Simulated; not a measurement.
# Au4Yb4In4, PBE: a self-consistent calculation at fixed positions

Program: an electronic-structure code (development build), plane waves with its own PAW datasets. The cell is a known structure type with other elements put in, then strained and with its atoms displaced. It was generated, and needn't be a real material.

## Input

Lengths are in Å, energies in eV and positions fractional. Keys for the starting density, mixing and convergence are left out.

```yaml
crystal:
  lattice:
    - [7.808754, -0.000951, 0.019377]
    - [-0.000562, 4.583633, 0.021806]
    - [0.022689, 0.043223, 9.174338]
  atoms:
    - { symbol: Au, position: [0.269698, 0.277751, 0.389042] }
    - { symbol: Au, position: [0.245689, 0.780268, 0.859596] }
    - { symbol: Au, position: [0.785861, 0.310201, 0.136704] }
    - { symbol: Au, position: [0.696724, 0.709603, 0.616442] }
    - { symbol: Yb, position: [0.981713, 0.191597, 0.705609] }
    - { symbol: Yb, position: [0.486766, 0.759398, 0.142656] }
    - { symbol: Yb, position: [0.556135, 0.205379, 0.809785] }
    - { symbol: Yb, position: [0.989393, 0.745097, 0.298757] }
    - { symbol: In, position: [0.154229, 0.232218, 0.076768] }
    - { symbol: In, position: [0.326319, 0.769881, 0.585859] }
    - { symbol: In, position: [0.62291, 0.158108, 0.440952] }
    - { symbol: In, position: [0.818473, 0.799749, 0.909197] }
kpoints:
  mp_grid: { grid: [3, 4, 2], shift: [0.5, 0.0, 0.5] }
magnetization:
  spin_polarized: false
scf:
  occupations: { method: fermi_dirac }
  lower_state_search: "off"
hamiltonian:
  pseudopotentials: { kind: paw }
  xc: pbe
basis:
  ecutwfc: 420
```

## Result

- Free energy: -130174.3302 eV per cell, -10847.8609 eV per atom (its zero depends on the PAW datasets)
- Energy extrapolated to zero smearing: -130174.0701 eV per cell
- Valence electrons: 224
- k-points at the start of the run: 12
- Spin: not polarised

Electrons near each atom are the smooth valence density's integral over a sphere (radii in Å: Au 1.40, Yb 1.40, In 1.40). The spheres may overlap, only waves up to 11 Å⁻¹ are summed, and the values aren't ionic charges.

| Atom | Electrons |
|---|---|
| Au 1 | 17.78 |
| Au 2 | 17.83 |
| Au 3 | 17.78 |
| Au 4 | 17.88 |
| Yb 5 | 21.96 |
| Yb 6 | 21.91 |
| Yb 7 | 22.00 |
| Yb 8 | 21.92 |
| In 9 | 11.39 |
| In 10 | 11.48 |
| In 11 | 11.44 |
| In 12 | 11.51 |

Long-wave Fourier components of the smooth valence density, as its integral over the cell times exp(-iG·r), in electrons:

| h k l | d, Å | Re | Im |
|---|---|---|---|
| 0 0 1 | 9.174 | 4.71 | 7.08 |
| 1 0 0 | 7.809 | -4.59 | 7.39 |
| 1 0 1 | 5.961 | -10.2 | -3.80 |
| 1 0 -1 | 5.932 | 3.83 | 10.1 |
| 0 0 2 | 4.587 | -30.9 | -6.30 |
| 0 1 0 | 4.583 | 14.8 | 3.70 |
| 0 1 1 | 4.116 | 11.7 | 20.2 |
| 0 1 -1 | 4.085 | -8.88 | -12.7 |
| 1 0 2 | 3.964 | 6.24 | -1.85 |
| 1 -1 0 | 3.953 | -8.37 | 3.96 |
| 1 1 0 | 3.952 | 4.62 | -8.10 |
| 1 0 -2 | 3.946 | -41.9 | -13.3 |
| 2 0 0 | 3.904 | 3.14 | -5.50 |
| 1 1 1 | 3.644 | 18.9 | 2.59 |

This state isn't known to be the ground state.
